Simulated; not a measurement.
# Pb2Ga6Na4, r2SCAN: a self-consistent calculation at fixed positions

Program: an electronic-structure code (development build), plane waves with its own PAW datasets. The cell is a known structure type with other elements put in, at an estimated volume. It was generated, and needn't be a real material.

## Input

Lengths are in Å, energies in eV and positions fractional. Keys for the starting density, mixing and convergence are left out.

```yaml
crystal:
  lattice:
    - [5.29116, 3.658604, 0.0]
    - [5.29116, -3.658604, 0.0]
    - [0.0, 0.0, -5.869194]
  atoms:
    - { symbol: Pb, position: [0.0924, 0.9076, 0.75] }
    - { symbol: Pb, position: [0.9076, 0.0924, 0.25] }
    - { symbol: Ga, position: [0.123, 0.123, 0.0] }
    - { symbol: Ga, position: [0.877, 0.877, 0.5] }
    - { symbol: Ga, position: [0.877, 0.877, 0.0] }
    - { symbol: Ga, position: [0.123, 0.123, 0.5] }
    - { symbol: Ga, position: [0.39, 0.61, 0.81] }
    - { symbol: Ga, position: [0.61, 0.39, 0.31] }
    - { symbol: Na, position: [0.4818, 0.1938, 0.75] }
    - { symbol: Na, position: [0.5182, 0.8062, 0.25] }
    - { symbol: Na, position: [0.8062, 0.5182, 0.75] }
    - { symbol: Na, position: [0.1938, 0.4818, 0.25] }
kpoints:
  mp_grid: { grid: [3, 3, 3], shift: [0.5, 0.5, 0.5] }
magnetization:
  spin_polarized: false
scf:
  occupations: { method: fermi_dirac }
  lower_state_search: "off"
hamiltonian:
  pseudopotentials: { kind: paw }
  xc: r2scan
basis:
  ecutwfc: 500
```

## Result

- Free energy: -52508.0451 eV per cell, -4375.6704 eV per atom (its zero depends on the PAW datasets)
- Energy extrapolated to zero smearing: -52507.9986 eV per cell
- Valence electrons: 142
- k-points at the start of the run: 8
- Spin: not polarised

Electrons near each atom are the smooth valence density's integral over a sphere (radii in Å: Pb 1.40, Ga 1.40, Na 1.40). The spheres may overlap, only waves up to 11 Å⁻¹ are summed, and the values aren't ionic charges.

| Atom | Electrons |
|---|---|
| Pb 1 | 13.85 |
| Pb 2 | 13.85 |
| Ga 3 | 13.38 |
| Ga 4 | 13.38 |
| Ga 5 | 13.38 |
| Ga 6 | 13.38 |
| Ga 7 | 12.29 |
| Ga 8 | 12.29 |
| Na 9 | 8.42 |
| Na 10 | 8.42 |
| Na 11 | 8.42 |
| Na 12 | 8.42 |

Long-wave Fourier components of the smooth valence density, as its integral over the cell times exp(-iG·r), in electrons:

| h k l | d, Å | Re | Im |
|---|---|---|---|
| 0 1 0 | 6.019 | 24.4 | 0.00 |
| 1 0 0 | 6.019 | 24.4 | 0.00 |
| 1 1 0 | 5.291 | 31.5 | 0.00 |
| 0 1 1 | 4.202 | -11.1 | 4.97 |
| 0 1 -1 | 4.202 | 11.1 | 4.97 |
| 1 0 1 | 4.202 | 11.1 | -4.97 |
| 1 0 -1 | 4.202 | -11.1 | -4.97 |
| 1 -1 0 | 3.659 | 44.6 | 0.00 |
| 1 2 0 | 3.178 | -10.1 | 0.00 |
| 2 1 0 | 3.178 | -10.1 | 0.00 |
| 1 -1 1 | 3.105 | 23.5 | 6.71 |
| 1 -1 -1 | 3.105 | -23.5 | 6.71 |
| 0 2 0 | 3.009 | 13.2 | 0.00 |
| 2 0 0 | 3.009 | 13.2 | 0.00 |

This state isn't known to be the ground state.
